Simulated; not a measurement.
# ReMg3, a composed functional: a self-consistent calculation at fixed positions

Program: an electronic-structure code (development build), plane waves with its own PAW datasets. The cell is a known structure type with other elements put in, at an estimated volume. It was generated, and needn't be a real material.

## Input

Lengths are in Å, energies in eV and positions fractional. Keys for the starting density, mixing and convergence are left out.

```yaml
crystal:
  lattice:
    - [0.0, 4.452779, 0.0]
    - [4.452779, 0.0, 0.0]
    - [2.226389, 2.226389, -4.314102]
  atoms:
    - { symbol: Re, position: [0.0, 0.0, 0.0] }
    - { symbol: Mg, position: [0.5, 0.5, 0.0] }
    - { symbol: Mg, position: [0.25, 0.75, 0.5] }
    - { symbol: Mg, position: [0.75, 0.25, 0.5] }
kpoints:
  mp_grid: { grid: [5, 5, 4], shift: [0.0, 0.0, 0.0] }
magnetization:
  spin_polarized: false
scf:
  occupations: { method: fermi_dirac }
  lower_state_search: "off"
hamiltonian:
  pseudopotentials: { kind: paw }
  xc: { exchange: { b88: 0.74, rpw86: 0.26 }, correlation: lyp }
basis:
  ecutwfc: 420
```

## Result

- Free energy: -16686.9431 eV per cell, -4171.7358 eV per atom (its zero depends on the PAW datasets)
- Energy extrapolated to zero smearing: -16686.8852 eV per cell
- Valence electrons: 45
- k-points at the start of the run: 33
- Spin: not polarised

Electrons near each atom are the smooth valence density's integral over a sphere (radii in Å: Re 1.40, Mg 1.40). The spheres may overlap, only waves up to 11 Å⁻¹ are summed, and the values aren't ionic charges.

| Atom | Electrons |
|---|---|
| Re 1 | 13.31 |
| Mg 2 | 8.92 |
| Mg 3 | 8.95 |
| Mg 4 | 8.95 |

Long-wave Fourier components of the smooth valence density, as its integral over the cell times exp(-iG·r), in electrons:

| h k l | d, Å | Re | Im |
|---|---|---|---|
| 0 0 1 | 4.314 | 2.92 | 0.00 |
| 0 1 0 | 3.957 | 2.58 | 0.00 |
| 1 0 0 | 3.957 | 2.58 | 0.00 |
| 0 1 1 | 3.957 | 2.59 | 0.00 |
| 1 0 1 | 3.957 | 2.59 | 0.00 |
| 1 -1 0 | 3.149 | 1.33 | 0.00 |
| 1 1 1 | 3.149 | 1.34 | 0.00 |
| 1 1 0 | 2.543 | 26.3 | 0.00 |
| 1 1 2 | 2.543 | 26.3 | 0.00 |
| 1 -1 1 | 2.543 | 26.3 | 0.00 |
| 1 -1 -1 | 2.543 | 26.3 | 0.00 |
| 0 1 2 | 2.416 | -0.31 | 0.00 |
| 0 1 -1 | 2.416 | -0.31 | 0.00 |
| 1 0 2 | 2.416 | -0.31 | 0.00 |

This state isn't known to be the ground state.
